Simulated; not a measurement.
# CuTi2S4, PBE: a self-consistent calculation at fixed positions

Program: an electronic-structure code (development build), plane waves with its own PAW datasets. The cell is a known structure type with other elements put in, at an estimated volume. It was generated, and needn't be a real material.

## Input

Lengths are in Å, energies in eV and positions fractional. Keys for the starting density, mixing and convergence are left out.

```yaml
crystal:
  lattice:
    - [0.0, 3.406656, 0.0]
    - [5.900444, 0.0, 0.0]
    - [-2.939884, 1.703328, -5.921249]
  atoms:
    - { symbol: Cu, position: [0.0, 0.0, 0.0], spin: 1, spin_axis: [0.464, 0.74656, 0.47681] }
    - { symbol: Ti, position: [0.25, 0.75, 0.5], spin: 1, spin_axis: [-0.41297, 0.57138, 0.70921] }
    - { symbol: Ti, position: [0.75, 0.25, 0.5], spin: 1, spin_axis: [0.84053, 0.46463, 0.27863] }
    - { symbol: S, position: [0.375, 0.95833, 0.25] }
    - { symbol: S, position: [0.625, 0.04167, 0.75] }
    - { symbol: S, position: [0.875, 0.45833, 0.25] }
    - { symbol: S, position: [0.125, 0.54167, 0.75] }
kpoints:
  mp_grid: { grid: [6, 4, 3], shift: [0.0, 0.0, 0.0] }
magnetization:
  noncollinear: true
  spin_orbit: false
scf:
  occupations: { method: cold, width: 0.0126 }
hamiltonian:
  pseudopotentials: { kind: paw }
  xc: pbe
basis:
  ecutwfc: 420
```

## Result

- Free energy: -15240.5620 eV per cell, -2177.2231 eV per atom (its zero depends on the PAW datasets)
- Energy extrapolated to zero smearing: -15240.5620 eV per cell
- Valence electrons: 67
- k-points at the start of the run: 72
- Spin: spinor wavefunctions
- Total spin moment of the cell: about (0.0, 0.0, 0.0) μB

Electrons near each atom are the smooth valence density's integral over a sphere (radii in Å: Cu 1.40, Ti 1.40, S 1.32). The spheres may overlap, only waves up to 11 Å⁻¹ are summed, and the values aren't ionic charges. The spin moments are the program's own, under a smooth weight round each atom that overlaps its neighbours', so an atom can show some of a neighbour's spin and they needn't add up to the total.

| Atom | Electrons | Spin moment (x, y, z), μB |
|---|---|---|
| Cu 1 | 18.55 | 0.00, 0.00, 0.00 |
| Ti 2 | 11.05 | -0.01, -0.01, -0.01 |
| Ti 3 | 11.05 | -0.01, -0.01, -0.01 |
| S 4 | 5.49 | 0.00, 0.00, 0.00 |
| S 5 | 5.49 | 0.00, 0.00, 0.00 |
| S 6 | 5.41 | 0.00, 0.00, 0.00 |
| S 7 | 5.41 | 0.00, 0.00, 0.00 |

Long-wave Fourier components of the smooth valence density, as the integral over the cell of the density times exp(-iG·r), in electrons:

| h k l | d, Å | Re | Im |
|---|---|---|---|
| 0 0 1 | 5.921 | -2.95 | 0.00 |
| 0 1 0 | 5.285 | 17.1 | 0.00 |
| 0 1 -1 | 5.277 | 17.2 | 0.00 |
| 0 1 1 | 3.284 | 15.0 | 0.00 |
| 0 1 -2 | 3.278 | 15.0 | 0.00 |
| 1 0 0 | 3.274 | 15.0 | 0.00 |
| 1 0 1 | 3.274 | 15.0 | 0.00 |
| 0 0 2 | 2.961 | 18.5 | 0.00 |
| 1 1 0 | 2.950 | 23.6 | 0.00 |
| 1 -1 1 | 2.950 | 23.6 | 0.00 |
| 0 2 -1 | 2.950 | 23.6 | 0.00 |
| 0 2 0 | 2.643 | 7.82 | 0.00 |
| 1 1 1 | 2.642 | -6.34 | 0.00 |
| 1 -1 0 | 2.642 | -6.34 | 0.00 |

This state isn't known to be the ground state.
